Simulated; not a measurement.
# HoSi, PBE: a self-consistent calculation at fixed positions

Program: an electronic-structure code (development build), plane waves with its own PAW datasets. The cell is a known structure type with other elements put in, then strained and with its atoms displaced. It was generated, and needn't be a real material.

## Input

Lengths are in Å, energies in eV and positions fractional. Keys for the starting density, mixing and convergence are left out.

```yaml
crystal:
  lattice:
    - [-0.005241, 2.85879, 2.853835]
    - [2.837092, -0.001264, 2.849858]
    - [2.837862, 2.855583, -0.002034]
  atoms:
    - { symbol: Ho, position: [0.008111, 0.013003, 0.988111] }
    - { symbol: Si, position: [0.499981, 0.498296, 0.509434] }
kpoints:
  mp_grid: { grid: [6, 6, 6], shift: [0.5, 0.5, 0.5] }
magnetization:
  spin_polarized: false
scf:
  occupations: { method: fermi_dirac }
  lower_state_search: "off"
hamiltonian:
  pseudopotentials: { kind: paw }
  xc: pbe
basis:
  ecutwfc: 420
```

## Result

- Free energy: -11953.2919 eV per cell, -5976.6460 eV per atom (its zero depends on the PAW datasets)
- Energy extrapolated to zero smearing: -11952.9715 eV per cell
- Valence electrons: 25
- k-points at the start of the run: 108
- Spin: not polarised

Electrons near each atom are the smooth valence density's integral over a sphere (radii in Å: Ho 1.40, Si 1.40). The spheres may overlap, only waves up to 11 Å⁻¹ are summed, and the values aren't ionic charges.

| Atom | Electrons |
|---|---|
| Ho 1 | 19.00 |
| Si 2 | 3.26 |

Long-wave Fourier components of the smooth valence density, as its integral over the cell times exp(-iG·r), in electrons:

| h k l | d, Å | Re | Im |
|---|---|---|---|
| 1 0 0 | 3.296 | 13.0 | -0.74 |
| 0 0 1 | 3.291 | 12.9 | 1.17 |
| 0 1 0 | 3.290 | 12.9 | -1.20 |
| 1 1 1 | 3.288 | 13.0 | -0.77 |
| 1 0 1 | 2.858 | 14.0 | 0.25 |
| 1 1 0 | 2.853 | 13.8 | -1.70 |
| 0 1 1 | 2.840 | 13.9 | -0.14 |
| 2 1 1 | 2.020 | 9.49 | -1.04 |
| 0 1 -1 | 2.018 | 9.42 | -1.48 |
| 1 -1 0 | 2.016 | 9.52 | 0.29 |
| 1 0 -1 | 2.015 | 9.44 | -1.19 |
| 1 1 2 | 2.013 | 9.50 | 0.16 |
| 1 2 1 | 2.011 | 9.39 | -1.32 |
| 2 0 1 | 1.724 | 7.82 | -0.23 |

This state isn't known to be the ground state.
